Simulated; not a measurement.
# Ga16N15, PBE: a self-consistent calculation at fixed positions

Program: an electronic-structure code (development build), plane waves with its own PAW datasets. The cell is a slab in vacuum. It was generated, and needn't be a real material.

## Input

Lengths are in Å, energies in eV and positions fractional. Keys for the starting density, mixing and convergence are left out.

```yaml
crystal:
  lattice:
    - [13.02542281, 0.0, 0.0]
    - [-6.5127114, 11.28034704, 0.0]
    - [0.0, 0.0, 12.0]
  atoms:
    - { symbol: Ga, position: [0.0, 0.0, 0.5], spin: 0.3333 }
    - { symbol: Ga, position: [0.0, 0.25, 0.5] }
    - { symbol: Ga, position: [0.0, 0.5, 0.5] }
    - { symbol: Ga, position: [0.0, 0.75, 0.5] }
    - { symbol: Ga, position: [0.25, 0.0, 0.5] }
    - { symbol: Ga, position: [0.25, 0.25, 0.5] }
    - { symbol: Ga, position: [0.25, 0.5, 0.5] }
    - { symbol: Ga, position: [0.25, 0.75, 0.5] }
    - { symbol: Ga, position: [0.5, 0.0, 0.5] }
    - { symbol: Ga, position: [0.5, 0.25, 0.5] }
    - { symbol: Ga, position: [0.5, 0.5, 0.5] }
    - { symbol: Ga, position: [0.5, 0.75, 0.5] }
    - { symbol: Ga, position: [0.75, 0.0, 0.5], spin: 0.3333 }
    - { symbol: Ga, position: [0.75, 0.25, 0.5] }
    - { symbol: Ga, position: [0.75, 0.5, 0.5] }
    - { symbol: Ga, position: [0.75, 0.75, 0.5], spin: 0.3333 }
    - { symbol: "N", position: [0.083333333, 0.166666667, 0.5] }
    - { symbol: "N", position: [0.083333333, 0.416666667, 0.5] }
    - { symbol: "N", position: [0.083333333, 0.666666667, 0.5] }
    - { symbol: "N", position: [0.083333333, 0.916666667, 0.5] }
    - { symbol: "N", position: [0.333333333, 0.166666667, 0.5] }
    - { symbol: "N", position: [0.333333333, 0.416666667, 0.5] }
    - { symbol: "N", position: [0.333333333, 0.666666667, 0.5] }
    - { symbol: "N", position: [0.333333333, 0.916666667, 0.5] }
    - { symbol: "N", position: [0.583333333, 0.166666667, 0.5] }
    - { symbol: "N", position: [0.583333333, 0.416666667, 0.5] }
    - { symbol: "N", position: [0.583333333, 0.666666667, 0.5] }
    - { symbol: "N", position: [0.583333333, 0.916666667, 0.5] }
    - { symbol: "N", position: [0.833333333, 0.166666667, 0.5] }
    - { symbol: "N", position: [0.833333333, 0.416666667, 0.5] }
    - { symbol: "N", position: [0.833333333, 0.666666667, 0.5] }
kpoints:
  mp_grid: { grid: [2, 2, 1], shift: [0.0, 0.0, 0.0] }
magnetization:
  spin_polarized: true
scf:
  occupations: { method: gaussian, width: 0.0184 }
hamiltonian:
  pseudopotentials: { kind: paw }
  xc: pbe
basis:
  ecutwfc: 420
total_charge: 2
```

## Result

- Free energy: -66284.2037 eV per cell, -2138.2001 eV per atom (its zero depends on the PAW datasets)
- Energy extrapolated to zero smearing: -66284.2018 eV per cell
- Valence electrons: 281
- k-points at the start of the run: 2
- Spin: collinear

Electrons near each atom are the smooth valence density's integral over a sphere (radii in Å: Ga 1.40, N 1.02). The spheres may overlap, only waves up to 11 Å⁻¹ are summed, and the values aren't ionic charges. The spin moments are the program's own, from other spheres that don't overlap.

| Atom | Electrons | Spin moment, μB |
|---|---|---|
| Ga 1 | 12.27 | 0.00 |
| Ga 2 | 12.72 | 0.00 |
| Ga 3 | 12.72 | 0.00 |
| Ga 4 | 12.72 | 0.00 |
| Ga 5 | 12.71 | 0.00 |
| Ga 6 | 12.71 | 0.00 |
| Ga 7 | 12.72 | 0.00 |
| Ga 8 | 12.72 | 0.00 |
| Ga 9 | 12.71 | 0.00 |
| Ga 10 | 12.72 | 0.00 |
| Ga 11 | 12.71 | 0.00 |
| Ga 12 | 12.72 | 0.00 |
| Ga 13 | 12.27 | 0.00 |
| Ga 14 | 12.71 | 0.00 |
| Ga 15 | 12.71 | 0.00 |
| Ga 16 | 12.27 | 0.00 |
| N 17 | 4.93 | -0.03 |
| N 18 | 4.93 | -0.06 |
| N 19 | 4.93 | -0.06 |
| N 20 | 4.93 | -0.03 |
| N 21 | 4.93 | -0.06 |
| N 22 | 4.93 | -0.07 |
| N 23 | 4.93 | -0.06 |
| N 24 | 4.93 | -0.07 |
| N 25 | 4.93 | -0.06 |
| N 26 | 4.93 | -0.06 |
| N 27 | 4.93 | -0.03 |
| N 28 | 4.93 | -0.03 |
| N 29 | 4.93 | -0.03 |
| N 30 | 4.93 | -0.07 |
| N 31 | 4.93 | -0.03 |

Long-wave Fourier components of the smooth valence density, as its integral over the cell times exp(-iG·r), in electrons:

| h k l | d, Å | Re | Im |
|---|---|---|---|
| 0 0 1 | 12.000 | -274 | 0.00 |
| 0 1 0 | 11.280 | -4.34 | -2.51 |
| 1 0 0 | 11.280 | -2.51 | -4.34 |
| 1 -1 0 | 11.280 | -4.34 | -2.51 |
| 0 1 1 | 8.219 | 4.22 | 2.43 |
| 0 1 -1 | 8.219 | 4.22 | 2.43 |
| 1 0 1 | 8.219 | 2.43 | 4.22 |
| 1 0 -1 | 8.219 | 2.43 | 4.22 |
| 1 -1 1 | 8.219 | 4.22 | 2.43 |
| 1 -1 -1 | 8.219 | 4.22 | 2.43 |
| 1 -2 0 | 6.513 | -4.74 | 0.00 |
| 2 -1 0 | 6.513 | 0.00 | -4.74 |
| 1 1 0 | 6.513 | 0.00 | -4.74 |
| 0 0 2 | 6.000 | 254 | 0.00 |

This state isn't known to be the ground state.
